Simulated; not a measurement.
# Bi2S2Ta, r2SCAN: a self-consistent calculation at fixed positions

Program: an electronic-structure code (development build), plane waves with its own PAW datasets. The cell is a known structure type with other elements put in, then strained and with its atoms displaced. It was generated, and needn't be a real material.

## Input

Lengths are in Å, energies in eV and positions fractional. Keys for the starting density, mixing and convergence are left out.

```yaml
crystal:
  lattice:
    - [3.898134, -0.029621, -0.07063]
    - [-1.97472, 3.42855, -0.004824]
    - [-2.12161, 1.04511, 9.223112]
  atoms:
    - { symbol: Bi, position: [0.429916, 0.64449, 0.175158] }
    - { symbol: Bi, position: [0.593016, 0.351653, 0.820386] }
    - { symbol: S, position: [0.207579, 0.776562, 0.633858] }
    - { symbol: S, position: [0.808681, 0.242583, 0.37041] }
    - { symbol: Ta, position: [0.015256, 0.970105, 0.023292] }
kpoints:
  mp_grid: { grid: [5, 5, 2], shift: [0.5, 0.0, 0.5] }
magnetization:
  spin_polarized: false
scf:
  occupations: { method: fermi_dirac, width: 0.0156 }
  lower_state_search: "off"
hamiltonian:
  pseudopotentials: { kind: paw }
  xc: r2scan
basis:
  ecutwfc: 500
```

## Result

- Free energy: -36573.1481 eV per cell, -7314.6296 eV per atom (its zero depends on the PAW datasets)
- Energy extrapolated to zero smearing: -36573.1453 eV per cell
- Valence electrons: 55
- k-points at the start of the run: 25
- Spin: not polarised

Electrons near each atom are the smooth valence density's integral over a sphere (radii in Å: Bi 1.40, S 1.32, Ta 1.40). The spheres may overlap, only waves up to 11 Å⁻¹ are summed, and the values aren't ionic charges.

| Atom | Electrons |
|---|---|
| Bi 1 | 13.11 |
| Bi 2 | 12.83 |
| S 3 | 5.06 |
| S 4 | 5.04 |
| Ta 5 | 11.37 |

Long-wave Fourier components of the smooth valence density, as its integral over the cell times exp(-iG·r), in electrons:

| h k l | d, Å | Re | Im |
|---|---|---|---|
| 0 0 1 | 9.195 | 16.5 | -1.48 |
| 0 0 2 | 4.597 | -5.03 | -3.08 |
| 0 1 0 | 3.397 | -2.67 | 1.27 |
| 1 -1 -1 | 3.389 | -5.23 | 0.46 |
| 1 0 0 | 3.319 | -5.92 | 0.30 |
| 1 0 -1 | 3.298 | 2.78 | 0.49 |
| 0 1 1 | 3.295 | 10.1 | 0.88 |
| 1 -1 0 | 3.292 | 3.83 | -2.25 |
| 0 1 -1 | 3.088 | -5.89 | 2.09 |
| 1 -1 -2 | 3.079 | -4.54 | 1.70 |
| 0 0 3 | 3.065 | -5.55 | -3.70 |
| 1 0 1 | 2.971 | -4.00 | -0.96 |
| 1 0 -2 | 2.927 | 24.6 | -0.28 |
| 1 -1 1 | 2.873 | 24.2 | -3.54 |

This state isn't known to be the ground state.
